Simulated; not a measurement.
# Cr2O6Cs2, r2SCAN: a self-consistent calculation at fixed positions

Program: an electronic-structure code (development build), plane waves with its own PAW datasets. The cell is a known structure type with other elements put in, at an estimated volume. It was generated, and needn't be a real material.

## Input

Lengths are in Å, energies in eV and positions fractional. Keys for the starting density, mixing and convergence are left out.

```yaml
crystal:
  lattice:
    - [3.81305907, 0.0, 0.0]
    - [0.0, 3.81305907, 0.0]
    - [0.0, 0.0, 7.62611814]
  atoms:
    - { symbol: Cr, position: [0.0, 0.0, 0.0], spin: 1.0 }
    - { symbol: Cr, position: [0.0, 0.0, 0.5], spin: 1.0 }
    - { symbol: O, position: [0.5, 0.0, 0.0] }
    - { symbol: O, position: [0.5, 0.0, 0.5] }
    - { symbol: O, position: [0.0, 0.5, 0.0] }
    - { symbol: O, position: [0.0, 0.5, 0.5] }
    - { symbol: O, position: [0.0, 0.0, 0.25] }
    - { symbol: O, position: [0.0, 0.0, 0.75] }
    - { symbol: Cs, position: [0.5, 0.5, 0.25] }
    - { symbol: Cs, position: [0.5, 0.5, 0.75] }
kpoints:
  mp_grid: { grid: [5, 5, 3], shift: [0.5, 0.5, 0.0] }
magnetization:
  spin_polarized: true
scf:
  occupations: { method: fermi_dirac, width: 0.0405 }
  lower_state_search: "off"
hamiltonian:
  pseudopotentials: { kind: paw }
  xc: r2scan
basis:
  ecutwfc: 500
```

## Result

- Free energy: -21546.6014 eV per cell, -2154.6601 eV per atom (its zero depends on the PAW datasets)
- Energy extrapolated to zero smearing: -21546.5912 eV per cell
- Valence electrons: 82
- k-points at the start of the run: 12
- Spin: collinear
- Total spin moment of the cell: about 2.0 μB

Electrons near each atom are the smooth valence density's integral over a sphere (radii in Å: Cr 1.40, O 0.95, Cs 1.40). The spheres may overlap, only waves up to 11 Å⁻¹ are summed, and the values aren't ionic charges. The spin moments are the program's own, from other spheres that don't overlap.

| Atom | Electrons | Spin moment, μB |
|---|---|---|
| Cr 1 | 14.64 | 1.41 |
| Cr 2 | 14.64 | 1.41 |
| O 3 | 5.71 | -0.18 |
| O 4 | 5.71 | -0.18 |
| O 5 | 5.71 | -0.18 |
| O 6 | 5.71 | -0.18 |
| O 7 | 5.71 | -0.17 |
| O 8 | 5.71 | -0.17 |
| Cs 9 | 6.91 | -0.12 |
| Cs 10 | 6.91 | -0.12 |

Long-wave Fourier components of the smooth valence density, as its integral over the cell times exp(-iG·r), in electrons:

| h k l | d, Å | Re | Im |
|---|---|---|---|
| 0 0 2 | 3.813 | 21.9 | 0.00 |
| 0 1 0 | 3.813 | 21.9 | 0.00 |
| 1 0 0 | 3.813 | 21.9 | 0.00 |
| 0 1 2 | 2.696 | 13.3 | 0.00 |
| 0 1 -2 | 2.696 | 13.3 | 0.00 |
| 1 0 2 | 2.696 | 13.3 | 0.00 |
| 1 0 -2 | 2.696 | 13.3 | 0.00 |
| 1 1 0 | 2.696 | 13.4 | 0.00 |
| 1 -1 0 | 2.696 | 13.4 | 0.00 |
| 1 1 2 | 2.201 | -8.33 | 0.00 |
| 1 1 -2 | 2.201 | -8.33 | 0.00 |
| 1 -1 2 | 2.201 | -8.33 | 0.00 |
| 1 -1 -2 | 2.201 | -8.33 | 0.00 |
| 0 0 4 | 1.907 | 30.1 | 0.00 |

This state isn't known to be the ground state.
